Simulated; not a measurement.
# S4Ta2Co4Zr4, a composed functional: a self-consistent calculation at fixed positions

Program: an electronic-structure code (development build), plane waves with its own PAW datasets. The cell is a stack of two films. It was generated, and needn't be a real material.

## Input

Lengths are in Å, energies in eV and positions fractional. Keys for the starting density, mixing and convergence are left out.

```yaml
crystal:
  lattice:
    - [3.23887, -0.017418, 0.016427]
    - [0.812752, 3.016058, -0.007601]
    - [0.157599, -0.121599, 30.473321]
  atoms:
    - { symbol: S, position: [0.998938, 0.622554, 0.374804] }
    - { symbol: S, position: [0.964449, 0.583626, 0.475949] }
    - { symbol: S, position: [0.970676, 0.623381, 0.0955] }
    - { symbol: S, position: [0.936045, 0.645015, 0.190245] }
    - { symbol: Ta, position: [0.612692, 0.277384, 0.426807] }
    - { symbol: Ta, position: [0.298171, 0.952592, 0.145192] }
    - { symbol: Co, position: [0.182345, 0.403985, 0.600392] }
    - { symbol: Co, position: [0.209969, 0.371979, 0.704419] }
    - { symbol: Co, position: [0.203344, 0.352078, 0.811112] }
    - { symbol: Co, position: [0.1926, 0.351669, 0.910705] }
    - { symbol: Zr, position: [0.695791, 0.875624, 0.65157] }
    - { symbol: Zr, position: [0.710262, 0.863441, 0.75623] }
    - { symbol: Zr, position: [0.703745, 0.872551, 0.860794] }
    - { symbol: Zr, position: [0.636486, 0.873697, 0.963625] }
kpoints:
  mp_grid: { grid: [6, 6, 1], shift: [0.5, 0.5, 0.0] }
magnetization:
  spin_polarized: false
scf:
  occupations: { method: fermi_dirac, width: 0.0808 }
  lower_state_search: "off"
hamiltonian:
  pseudopotentials: { kind: paw }
  xc: { exchange: rpw86, correlation: pbe }
basis:
  ecutwfc: 420
```

## Result

- Free energy: -61179.2653 eV per cell, -4369.9475 eV per atom (its zero depends on the PAW datasets)
- Energy extrapolated to zero smearing: -61179.1052 eV per cell
- Valence electrons: 166
- k-points at the start of the run: 18
- Spin: not polarised

Electrons near each atom are the smooth valence density's integral over a sphere (radii in Å: S 1.32, Ta 1.40, Co 1.39, Zr 1.40). The spheres may overlap, only waves up to 11 Å⁻¹ are summed, and the values aren't ionic charges.

| Atom | Electrons |
|---|---|
| S 1 | 5.41 |
| S 2 | 5.56 |
| S 3 | 5.57 |
| S 4 | 5.70 |
| Ta 5 | 11.35 |
| Ta 6 | 11.61 |
| Co 7 | 16.45 |
| Co 8 | 16.97 |
| Co 9 | 16.98 |
| Co 10 | 17.04 |
| Zr 11 | 10.30 |
| Zr 12 | 10.30 |
| Zr 13 | 10.40 |
| Zr 14 | 10.11 |

Long-wave Fourier components of the smooth valence density, as its integral over the cell times exp(-iG·r), in electrons:

| h k l | d, Å | Re | Im |
|---|---|---|---|
| 0 0 1 | 30.471 | 8.34 | 54.5 |
| 0 0 2 | 15.236 | -13.0 | 4.19 |
| 0 0 3 | 10.157 | -11.7 | -6.82 |
| 0 0 4 | 7.618 | -34.9 | 32.6 |
| 0 0 5 | 6.094 | 7.27 | 4.75 |
| 0 0 6 | 5.079 | -10.2 | 18.6 |
| 0 0 7 | 4.353 | 7.70 | -3.84 |
| 0 0 8 | 3.809 | -10.3 | 7.86 |
| 0 0 9 | 3.386 | -15.0 | -20.5 |
| 1 0 0 | 3.132 | 11.3 | -26.0 |
| 1 0 1 | 3.119 | 16.8 | -0.61 |
| 1 0 -1 | 3.111 | -20.5 | -8.61 |
| 1 0 2 | 3.075 | -13.8 | 5.45 |
| 1 0 -2 | 3.060 | 6.32 | 14.7 |

This state isn't known to be the ground state.
